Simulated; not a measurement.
# NAu2In, a composed functional: a self-consistent calculation at fixed positions

Program: an electronic-structure code (development build), plane waves with its own PAW datasets. The cell is a known structure type with other elements put in, then strained and with its atoms displaced. It was generated, and needn't be a real material.

## Input

Lengths are in Å, energies in eV and positions fractional. Keys for the starting density, mixing and convergence are left out.

```yaml
crystal:
  lattice:
    - [-0.005567, 3.223053, 3.223835]
    - [3.188272, 0.014471, 3.203798]
    - [3.21178, 3.226524, -0.009038]
  atoms:
    - { symbol: "N", position: [0.537623, 0.524604, 0.479944] }
    - { symbol: Au, position: [0.261375, 0.235846, 0.227646] }
    - { symbol: Au, position: [0.7651, 0.720389, 0.746038] }
    - { symbol: In, position: [0.977705, 0.028181, 0.011018] }
kpoints:
  mp_grid: { grid: [5, 5, 5], shift: [0.0, 0.0, 0.0] }
magnetization:
  spin_polarized: false
scf:
  occupations: { method: fermi_dirac }
  lower_state_search: "off"
hamiltonian:
  pseudopotentials: { kind: paw }
  xc: { exchange: r2scan, correlation: pbesol }
basis:
  ecutwfc: 500
```

## Result

- Free energy: -32357.5414 eV per cell, -8089.3854 eV per atom (its zero depends on the PAW datasets)
- Energy extrapolated to zero smearing: -32357.5393 eV per cell
- Valence electrons: 56
- k-points at the start of the run: 63
- Spin: not polarised

Electrons near each atom are the smooth valence density's integral over a sphere (radii in Å: N 1.02, Au 1.40, In 1.40). The spheres may overlap, only waves up to 11 Å⁻¹ are summed, and the values aren't ionic charges.

| Atom | Electrons |
|---|---|
| N 1 | 4.36 |
| Au 2 | 17.82 |
| Au 3 | 17.83 |
| In 4 | 11.58 |

Long-wave Fourier components of the smooth valence density, as its integral over the cell times exp(-iG·r), in electrons:

| h k l | d, Å | Re | Im |
|---|---|---|---|
| 0 0 1 | 3.724 | 6.54 | -0.97 |
| 1 0 0 | 3.718 | 5.28 | 2.11 |
| 1 1 1 | 3.710 | 4.44 | -0.02 |
| 0 1 0 | 3.688 | 3.49 | -1.15 |
| 1 1 0 | 3.218 | -13.6 | -2.98 |
| 1 0 1 | 3.217 | -13.3 | 0.20 |
| 0 1 1 | 3.203 | -12.9 | -7.49 |
| 1 0 -1 | 2.280 | 24.9 | -2.53 |
| 2 1 1 | 2.279 | 25.1 | -0.01 |
| 1 1 2 | 2.276 | 24.8 | 2.46 |
| 0 1 -1 | 2.271 | 25.0 | -0.31 |
| 1 -1 0 | 2.264 | 24.4 | -2.21 |
| 1 2 1 | 2.260 | 24.0 | 2.15 |
| 2 1 0 | 1.945 | 3.40 | 1.51 |

This state isn't known to be the ground state.
